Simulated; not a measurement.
# CaMgC2O6, r2SCAN: a self-consistent calculation at fixed positions

Program: an electronic-structure code (development build), plane waves with its own PAW datasets. The cell matches entry 9001004 of the Crystallography Open Database, at 1.029 times its volume per atom.

## Input

Lengths are in Å, energies in eV and positions fractional. Keys for the starting density, mixing and convergence are left out.

```yaml
crystal:
  lattice:
    - [4.852266, 0.0, 0.0]
    - [-2.426133, 4.202188, 0.0]
    - [-2.426133, 1.400726, 5.384341]
  atoms:
    - { symbol: Ca, position: [0.0, 0.0, 0.0] }
    - { symbol: Mg, position: [0.5, 0.5, 0.5] }
    - { symbol: C, position: [0.24289, 0.75711, 0.72867] }
    - { symbol: C, position: [0.75711, 0.24289, 0.27133] }
    - { symbol: O, position: [0.49193, 0.72067, 0.73179] }
    - { symbol: O, position: [0.27933, 0.03947, 0.73179] }
    - { symbol: O, position: [0.96053, 0.50807, 0.73179] }
    - { symbol: O, position: [0.50807, 0.27933, 0.26821] }
    - { symbol: O, position: [0.72067, 0.96053, 0.26821] }
    - { symbol: O, position: [0.03947, 0.49193, 0.26821] }
kpoints:
  mp_grid: { grid: [5, 5, 4], shift: [0.5, 0.5, 0.0] }
magnetization:
  spin_polarized: false
scf:
  occupations: { method: methfessel_paxton, width: 0.059 }
  lower_state_search: "off"
hamiltonian:
  pseudopotentials: { kind: paw }
  xc: r2scan
basis:
  ecutwfc: 500
```

## Result

- Free energy: -7670.5441 eV per cell, -767.0544 eV per atom (its zero depends on the PAW datasets)
- Energy extrapolated to zero smearing: -7670.5441 eV per cell
- Valence electrons: 64
- k-points at the start of the run: 51
- Spin: not polarised

Electrons near each atom are the smooth valence density's integral over a sphere (radii in Å: Ca 1.40, Mg 1.40, C 1.06, O 0.95). The spheres may overlap, only waves up to 11 Å⁻¹ are summed, and the values aren't ionic charges.

| Atom | Electrons |
|---|---|
| Ca 1 | 8.44 |
| Mg 2 | 9.42 |
| C 3 | 5.80 |
| C 4 | 5.80 |
| O 5 | 6.00 |
| O 6 | 6.00 |
| O 7 | 6.00 |
| O 8 | 6.00 |
| O 9 | 6.00 |
| O 10 | 6.00 |

Long-wave Fourier components of the smooth valence density, as its integral over the cell times exp(-iG·r), in electrons:

| h k l | d, Å | Re | Im |
|---|---|---|---|
| 0 0 1 | 5.384 | -5.35 | 0.00 |
| 0 1 0 | 4.067 | -2.99 | 0.00 |
| 1 0 0 | 4.067 | -2.99 | 0.00 |
| 1 -1 -1 | 4.067 | -2.99 | 0.00 |
| 0 1 1 | 3.728 | 1.82 | 0.00 |
| 1 -1 0 | 3.728 | 1.82 | 0.00 |
| 1 0 -1 | 3.728 | 1.82 | 0.00 |
| 0 1 -1 | 2.912 | 23.3 | 0.00 |
| 1 0 1 | 2.912 | 23.3 | 0.00 |
| 1 -1 -2 | 2.912 | 23.3 | 0.00 |
| 0 0 2 | 2.692 | -16.0 | 0.00 |
| 0 1 2 | 2.561 | 2.06 | 0.00 |
| 1 0 -2 | 2.561 | 2.06 | 0.00 |
| 1 -1 1 | 2.561 | 2.06 | 0.00 |

This state isn't known to be the ground state.
